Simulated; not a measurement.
# F6ReK2, a composed functional: a self-consistent calculation at fixed positions

Program: an electronic-structure code (development build), plane waves with its own PAW datasets. The cell matches entry 2106284 of the Crystallography Open Database, at 1.023 times its volume per atom.

## Input

Lengths are in Å, energies in eV and positions fractional. Keys for the starting density, mixing and convergence are left out.

```yaml
crystal:
  lattice:
    - [5.92443461, 0.0, 0.0]
    - [-2.96221731, 5.1307075, 0.0]
    - [0.0, 0.0, 4.64663514]
  atoms:
    - { symbol: F, position: [0.1617, 0.8383, 0.7724] }
    - { symbol: F, position: [0.1617, 0.3234, 0.7724] }
    - { symbol: F, position: [0.6766, 0.8383, 0.7724] }
    - { symbol: F, position: [0.8383, 0.1617, 0.2276] }
    - { symbol: F, position: [0.3234, 0.1617, 0.2276] }
    - { symbol: F, position: [0.8383, 0.6766, 0.2276] }
    - { symbol: Re, position: [0.0, 0.0, 0.0] }
    - { symbol: K, position: [0.3333, 0.6667, 0.3007] }
    - { symbol: K, position: [0.6667, 0.3333, 0.6993] }
kpoints:
  mp_grid: { grid: [4, 4, 4], shift: [0.0, 0.0, 0.5] }
magnetization:
  spin_polarized: false
scf:
  occupations: { method: gaussian, width: 0.0345 }
  lower_state_search: "off"
hamiltonian:
  pseudopotentials: { kind: paw }
  xc: { exchange: rpw86, correlation: pbe }
basis:
  ecutwfc: 420
```

## Result

- Free energy: -18950.2866 eV per cell, -2105.5874 eV per atom (its zero depends on the PAW datasets)
- Energy extrapolated to zero smearing: -18950.2748 eV per cell
- Valence electrons: 75
- k-points at the start of the run: 20
- Spin: not polarised

Electrons near each atom are the smooth valence density's integral over a sphere (radii in Å: F 0.96, Re 1.40, K 1.40). The spheres may overlap, only waves up to 11 Å⁻¹ are summed, and the values aren't ionic charges.

| Atom | Electrons |
|---|---|
| F 1 | 6.72 |
| F 2 | 6.72 |
| F 3 | 6.72 |
| F 4 | 6.72 |
| F 5 | 6.72 |
| F 6 | 6.72 |
| Re 7 | 14.07 |
| K 8 | 7.80 |
| K 9 | 7.80 |

Long-wave Fourier components of the smooth valence density, as its integral over the cell times exp(-iG·r), in electrons:

| h k l | d, Å | Re | Im |
|---|---|---|---|
| 1 -1 0 | 5.131 | 12.5 | 0.00 |
| 0 1 0 | 5.131 | 12.5 | 0.00 |
| 1 0 0 | 5.131 | 12.5 | 0.00 |
| 0 0 1 | 4.647 | 12.2 | 0.00 |
| 1 -1 1 | 3.444 | 11.8 | 0.00 |
| 1 -1 -1 | 3.444 | 11.9 | 0.00 |
| 0 1 1 | 3.444 | 11.8 | 0.00 |
| 0 1 -1 | 3.444 | 11.9 | 0.00 |
| 1 0 1 | 3.444 | 11.9 | 0.00 |
| 1 0 -1 | 3.444 | 11.8 | 0.00 |
| 1 -2 0 | 2.962 | 7.14 | 0.00 |
| 2 -1 0 | 2.962 | 7.14 | 0.00 |
| 1 1 0 | 2.962 | 7.14 | 0.00 |
| 2 -2 0 | 2.565 | -12.4 | 0.00 |

This state isn't known to be the ground state.
